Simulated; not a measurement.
# Fe2B2K, PBE: a self-consistent calculation at fixed positions

Program: an electronic-structure code (development build), plane waves with its own PAW datasets. The cell is a known structure type with other elements put in, at an estimated volume. It was generated, and needn't be a real material.

## Input

Lengths are in Å, energies in eV and positions fractional. Keys for the starting density, mixing and convergence are left out.

```yaml
crystal:
  lattice:
    - [0.0, 3.681766, 0.0]
    - [3.681766, 0.0, 0.0]
    - [1.840883, 1.840883, -4.918852]
  atoms:
    - { symbol: Fe, position: [0.75, 0.25, 0.5] }
    - { symbol: Fe, position: [0.25, 0.75, 0.5] }
    - { symbol: B, position: [0.375, 0.375, 0.25] }
    - { symbol: B, position: [0.625, 0.625, 0.75] }
    - { symbol: K, position: [0.0, 0.0, 0.0] }
kpoints:
  mp_grid: { grid: [5, 5, 4], shift: [0.0, 0.0, 0.5] }
magnetization:
  spin_polarized: false
scf:
  occupations: { method: fermi_dirac }
  lower_state_search: "off"
hamiltonian:
  pseudopotentials: { kind: paw }
  xc: pbe
basis:
  ecutwfc: 420
```

## Result

- Free energy: -10807.0130 eV per cell, -2161.4026 eV per atom (its zero depends on the PAW datasets)
- Energy extrapolated to zero smearing: -10806.9017 eV per cell
- Valence electrons: 47
- k-points at the start of the run: 30
- Spin: not polarised

Electrons near each atom are the smooth valence density's integral over a sphere (radii in Å: Fe 1.40, B 1.15, K 1.40). The spheres may overlap, only waves up to 11 Å⁻¹ are summed, and the values aren't ionic charges.

| Atom | Electrons |
|---|---|
| Fe 1 | 15.87 |
| Fe 2 | 15.87 |
| B 3 | 2.59 |
| B 4 | 2.59 |
| K 5 | 8.09 |

Long-wave Fourier components of the smooth valence density, as its integral over the cell times exp(-iG·r), in electrons:

| h k l | d, Å | Re | Im |
|---|---|---|---|
| 0 0 1 | 4.919 | -20.9 | 0.00 |
| 0 1 0 | 3.448 | 3.38 | 0.00 |
| 0 1 1 | 3.448 | 3.38 | 0.00 |
| 1 0 0 | 3.448 | 3.38 | 0.00 |
| 1 0 1 | 3.448 | 3.38 | 0.00 |
| 1 1 1 | 2.603 | -14.5 | 0.00 |
| 1 -1 0 | 2.603 | -14.5 | 0.00 |
| 0 0 2 | 2.459 | 22.3 | 0.00 |
| 0 1 2 | 2.449 | 5.39 | 0.00 |
| 0 1 -1 | 2.449 | 5.39 | 0.00 |
| 1 0 2 | 2.449 | 5.39 | 0.00 |
| 1 0 -1 | 2.449 | 5.39 | 0.00 |
| 1 1 0 | 2.301 | 22.6 | 0.00 |
| 1 1 2 | 2.301 | 22.6 | 0.00 |

This state isn't known to be the ground state.
